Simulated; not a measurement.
# Si2Ru2Sm2, a composed functional: a self-consistent calculation at fixed positions

Program: an electronic-structure code (development build), plane waves with its own PAW datasets. The cell matches entry 1536476 of the Crystallography Open Database, at 1.011 times its volume per atom.

## Input

Lengths are in Å, energies in eV and positions fractional. Keys for the starting density, mixing and convergence are left out.

```yaml
crystal:
  lattice:
    - [4.197828, 0.0, 0.0]
    - [0.0, 4.197828, 0.0]
    - [0.0, 0.0, 6.7097]
  atoms:
    - { symbol: Si, position: [0.25, 0.25, 0.175] }
    - { symbol: Si, position: [0.75, 0.75, 0.825] }
    - { symbol: Ru, position: [0.75, 0.25, 0.0] }
    - { symbol: Ru, position: [0.25, 0.75, 0.0] }
    - { symbol: Sm, position: [0.25, 0.25, 0.679] }
    - { symbol: Sm, position: [0.75, 0.75, 0.321] }
kpoints:
  mp_grid: { grid: [4, 4, 3], shift: [0.5, 0.5, 0.5] }
magnetization:
  spin_polarized: false
scf:
  occupations: { method: methfessel_paxton, width: 0.1877 }
  lower_state_search: "off"
hamiltonian:
  pseudopotentials: { kind: paw }
  xc:
    exchange: { pbe: { weight: 1.0, kappa: 1.094, mu: 0.1629 } }
    correlation: lda
basis:
  ecutwfc: 420
```

## Result

- Free energy: -29563.5801 eV per cell, -4927.2633 eV per atom (its zero depends on the PAW datasets)
- Energy extrapolated to zero smearing: -29563.5691 eV per cell
- Valence electrons: 72
- k-points at the start of the run: 6
- Spin: not polarised

Electrons near each atom are the smooth valence density's integral over a sphere (radii in Å: Si 1.40, Ru 1.40, Sm 1.40). The spheres may overlap, only waves up to 11 Å⁻¹ are summed, and the values aren't ionic charges.

| Atom | Electrons |
|---|---|
| Si 1 | 3.87 |
| Si 2 | 3.87 |
| Ru 3 | 15.54 |
| Ru 4 | 15.54 |
| Sm 5 | 13.80 |
| Sm 6 | 13.80 |

Long-wave Fourier components of the smooth valence density, as its integral over the cell times exp(-iG·r), in electrons:

| h k l | d, Å | Re | Im |
|---|---|---|---|
| 0 0 1 | 6.710 | 19.8 | 0.00 |
| 0 1 1 | 3.559 | 15.2 | 0.00 |
| 0 1 -1 | 3.559 | -15.2 | 0.00 |
| 1 0 1 | 3.559 | 15.2 | 0.00 |
| 1 0 -1 | 3.559 | -15.2 | 0.00 |
| 0 0 2 | 3.355 | 7.24 | 0.00 |
| 1 1 0 | 2.968 | -0.14 | 0.00 |
| 1 -1 0 | 2.968 | 0.14 | 0.00 |
| 1 1 1 | 2.715 | 23.7 | 0.00 |
| 1 1 -1 | 2.715 | 23.7 | 0.00 |
| 1 -1 1 | 2.715 | -23.7 | 0.00 |
| 1 -1 -1 | 2.715 | -23.7 | 0.00 |
| 0 1 2 | 2.621 | -12.8 | 0.00 |
| 0 1 -2 | 2.621 | 12.8 | 0.00 |

This state isn't known to be the ground state.
